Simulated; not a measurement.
# CeNaBa4F8, r2SCAN: a self-consistent calculation at fixed positions

Program: an electronic-structure code (development build), plane waves with its own PAW datasets. The cell is a known structure type with other elements put in, at an estimated volume. It was generated, and needn't be a real material.

## Input

Lengths are in Å, energies in eV and positions fractional. Keys for the starting density, mixing and convergence are left out.

```yaml
crystal:
  lattice:
    - [0.0, 6.225938, 0.0]
    - [6.225938, 0.0, 0.0]
    - [3.112969, 3.112969, -8.067702]
  atoms:
    - { symbol: Ce, position: [0.0, 0.0, 0.0] }
    - { symbol: Na, position: [0.5, 0.5, 0.0] }
    - { symbol: Ba, position: [0.6178, 0.1178, 0.7644] }
    - { symbol: Ba, position: [0.1178, 0.6178, 0.7644] }
    - { symbol: Ba, position: [0.3822, 0.8822, 0.2356] }
    - { symbol: Ba, position: [0.8822, 0.3822, 0.2356] }
    - { symbol: F, position: [0.35, 0.35, 0.3] }
    - { symbol: F, position: [0.65, 0.65, 0.7] }
    - { symbol: F, position: [0.257, 0.257, 0.486] }
    - { symbol: F, position: [0.743, 0.743, 0.514] }
    - { symbol: F, position: [0.235, 0.235, 0.0] }
    - { symbol: F, position: [0.235, 0.765, 0.0] }
    - { symbol: F, position: [0.765, 0.765, 0.0] }
    - { symbol: F, position: [0.765, 0.235, 0.0] }
kpoints:
  mp_grid: { grid: [3, 3, 3], shift: [0.0, 0.0, 0.0] }
magnetization:
  spin_polarized: false
scf:
  occupations: { method: gaussian, width: 0.0113 }
  lower_state_search: standard
hamiltonian:
  pseudopotentials: { kind: paw }
  xc: r2scan
basis:
  ecutwfc: 500
```

## Result

- Free energy: -38415.8386 eV per cell, -2743.9885 eV per atom (its zero depends on the PAW datasets)
- Energy extrapolated to zero smearing: -38415.8375 eV per cell
- Valence electrons: 117
- k-points at the start of the run: 6
- Spin: not polarised

Electrons near each atom are the smooth valence density's integral over a sphere (radii in Å: Ce 1.40, Na 1.40, Ba 1.40, F 0.96). The spheres may overlap, only waves up to 11 Å⁻¹ are summed, and the values aren't ionic charges.

| Atom | Electrons |
|---|---|
| Ce 1 | 9.95 |
| Na 2 | 8.46 |
| Ba 3 | 7.37 |
| Ba 4 | 7.37 |
| Ba 5 | 7.37 |
| Ba 6 | 7.37 |
| F 7 | 6.78 |
| F 8 | 6.78 |
| F 9 | 6.74 |
| F 10 | 6.74 |
| F 11 | 6.80 |
| F 12 | 6.80 |
| F 13 | 6.80 |
| F 14 | 6.80 |

Long-wave Fourier components of the smooth valence density, as its integral over the cell times exp(-iG·r), in electrons:

| h k l | d, Å | Re | Im |
|---|---|---|---|
| 0 0 1 | 8.068 | 30.8 | 0.00 |
| 0 1 0 | 5.809 | -4.79 | 0.00 |
| 0 1 1 | 5.809 | -4.79 | 0.00 |
| 1 0 0 | 5.809 | -4.79 | 0.00 |
| 1 0 1 | 5.809 | -4.79 | 0.00 |
| 1 1 1 | 4.402 | 18.1 | 0.00 |
| 1 -1 0 | 4.402 | 18.1 | 0.00 |
| 0 1 2 | 4.070 | 14.8 | 0.00 |
| 0 1 -1 | 4.070 | 14.8 | 0.00 |
| 1 0 2 | 4.070 | 14.8 | 0.00 |
| 1 0 -1 | 4.070 | 14.8 | 0.00 |
| 0 0 2 | 4.034 | 20.5 | 0.00 |
| 1 1 0 | 3.865 | -3.82 | 0.00 |
| 1 1 2 | 3.865 | -3.82 | 0.00 |

This state isn't known to be the ground state.
